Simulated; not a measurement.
# NdCuGa3, LDA +U with spin-orbit coupling: a self-consistent calculation at fixed positions

Program: an electronic-structure code (development build), plane waves with its own PAW datasets. The cell matches entry 4344619 of the Crystallography Open Database, at 1.042 times its volume per atom.

## Input

Lengths are in Å, energies in eV and positions fractional. Keys for the starting density, mixing and convergence are left out.

```yaml
crystal:
  lattice:
    - [0.0, 4.277311, 0.0]
    - [4.277311, 0.0, 0.0]
    - [2.138656, 2.138656, -5.296206]
  atoms:
    - { symbol: Nd, position: [0.5691, 0.5691, 0.8618] }
    - { symbol: Cu, position: [0.1845, 0.1845, 0.631] }
    - { symbol: Ga, position: [0.9572, 0.9572, 0.0856] }
    - { symbol: Ga, position: [0.8195, 0.3195, 0.361] }
    - { symbol: Ga, position: [0.3195, 0.8195, 0.361] }
kpoints:
  mp_grid: { grid: [5, 5, 4], shift: [0.0, 0.0, 0.0] }
magnetization:
  noncollinear: true
  spin_orbit: true
scf:
  occupations: { method: cold, width: 0.1515 }
hamiltonian:
  pseudopotentials: { kind: paw_fr }
  xc: lda
  hubbard:
    projectors: all-electron-ortho-atomic
    sites: [{ species: Nd, l: f, u: 4.99, j: 0.49 }]
basis:
  ecutwfc: 420
```

## Result

- Free energy: -24827.9186 eV per cell, -4965.5837 eV per atom (its zero depends on the PAW datasets)
- Energy extrapolated to zero smearing: -24827.9217 eV per cell
- Valence electrons: 72
- k-points at the start of the run: 33
- Spin: spinor wavefunctions, with every site's spin moment under 0.01 μB

Electrons near each atom are the smooth valence density's integral over a sphere (radii in Å: Nd 1.40, Cu 1.40, Ga 1.40). The spheres may overlap, only waves up to 11 Å⁻¹ are summed, and the values aren't ionic charges.

| Atom | Electrons |
|---|---|
| Nd 1 | 11.55 |
| Cu 2 | 18.67 |
| Ga 3 | 12.28 |
| Ga 4 | 12.12 |
| Ga 5 | 12.12 |

Eigenvalues of the Hubbard occupation matrices (spin and orbital together):

- Nd 1 4f: 0.00 0.00 0.00 0.00 0.01 0.01 0.01 0.01 0.01 0.01 0.79 0.79 0.98 0.98

Long-wave Fourier components of the smooth valence density, as the integral over the cell of the density times exp(-iG·r), in electrons:

| h k l | d, Å | Re | Im |
|---|---|---|---|
| 0 0 1 | 5.296 | -9.73 | -2.39 |
| 1 0 0 | 3.966 | 8.55 | -8.41 |
| 0 1 0 | 3.966 | 8.55 | -8.41 |
| 0 1 1 | 3.966 | 8.55 | 8.40 |
| 1 0 1 | 3.966 | 8.55 | 8.40 |
| 1 -1 0 | 3.025 | 12.1 | 0.00 |
| 1 1 1 | 3.025 | 12.1 | 0.00 |
| 0 1 2 | 2.723 | -8.69 | -16.4 |
| 0 1 -1 | 2.723 | -8.69 | 16.4 |
| 1 0 2 | 2.723 | -8.69 | -16.4 |
| 1 0 -1 | 2.723 | -8.69 | 16.4 |
| 0 0 2 | 2.648 | -0.89 | 1.00 |
| 1 1 0 | 2.626 | 12.3 | -22.7 |
| 1 1 2 | 2.626 | 12.3 | 22.7 |

A later search on this cell and these settings reached a state 467 meV per atom lower, so the state above isn't the ground state. An open f shell has many self-consistent states, and a run often ends in a higher one.
